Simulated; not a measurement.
# O4Fe2H2, r2SCAN: a self-consistent calculation at fixed positions

Program: an electronic-structure code (development build), plane waves with its own PAW datasets. The cell matches entry 1527237 of the Crystallography Open Database, at 1.015 times its volume per atom.

## Input

Lengths are in Å, energies in eV and positions fractional. Keys for the starting density, mixing and convergence are left out.

```yaml
crystal:
  lattice:
    - [1.54756739, 6.2807118, 0.0]
    - [1.54756739, -6.2807118, 0.0]
    - [0.0, 0.0, -3.88901674]
  atoms:
    - { symbol: O, position: [0.074, 0.926, 0.718] }
    - { symbol: O, position: [0.926, 0.074, 0.218] }
    - { symbol: O, position: [0.294, 0.706, 0.736] }
    - { symbol: O, position: [0.706, 0.294, 0.236] }
    - { symbol: Fe, position: [0.678, 0.322, 0.75] }
    - { symbol: Fe, position: [0.322, 0.678, 0.25] }
    - { symbol: H, position: [0.523, 0.477, 0.542] }
    - { symbol: H, position: [0.477, 0.523, 0.042] }
kpoints:
  mp_grid: { grid: [6, 6, 5], shift: [0.5, 0.5, 0.0] }
magnetization:
  spin_polarized: false
scf:
  occupations: { method: fermi_dirac }
  lower_state_search: "off"
hamiltonian:
  pseudopotentials: { kind: paw }
  xc: r2scan
basis:
  ecutwfc: 500
```

## Result

- Free energy: -11267.7218 eV per cell, -1408.4652 eV per atom (its zero depends on the PAW datasets)
- Energy extrapolated to zero smearing: -11267.5715 eV per cell
- Valence electrons: 58
- k-points at the start of the run: 36
- Spin: not polarised

Electrons near each atom are the smooth valence density's integral over a sphere (radii in Å: O 0.95, Fe 1.40, H 0.66). The spheres may overlap, only waves up to 11 Å⁻¹ are summed, and the values aren't ionic charges.

| Atom | Electrons |
|---|---|
| O 1 | 5.47 |
| O 2 | 5.47 |
| O 3 | 5.64 |
| O 4 | 5.64 |
| Fe 5 | 15.96 |
| Fe 6 | 15.96 |
| H 7 | 0.36 |
| H 8 | 0.36 |

Long-wave Fourier components of the smooth valence density, as the integral over the cell of the density times exp(-iG·r), in electrons:

| h k l | d, Å | Re | Im |
|---|---|---|---|
| 1 -1 0 | 6.281 | -19.2 | 0.00 |
| 1 -1 1 | 3.307 | 21.1 | 1.36 |
| 1 -1 -1 | 3.307 | -21.1 | 1.36 |
| 2 -2 0 | 3.140 | -3.20 | 0.00 |
| 0 1 0 | 3.005 | -5.21 | 0.00 |
| 1 0 0 | 3.005 | -5.21 | 0.00 |
| 1 -2 0 | 2.489 | 26.0 | 0.00 |
| 2 -1 0 | 2.489 | 26.0 | 0.00 |
| 2 -2 1 | 2.443 | -5.47 | 2.42 |
| 2 -2 -1 | 2.443 | 5.47 | 2.42 |
| 0 1 1 | 2.378 | 7.32 | -1.17 |
| 0 1 -1 | 2.378 | -7.32 | -1.17 |
| 1 0 1 | 2.378 | -7.32 | 1.17 |
| 1 0 -1 | 2.378 | 7.32 | 1.17 |

This state isn't known to be the ground state. Spin polarisation was switched off, and a magnetic state may lie much lower.
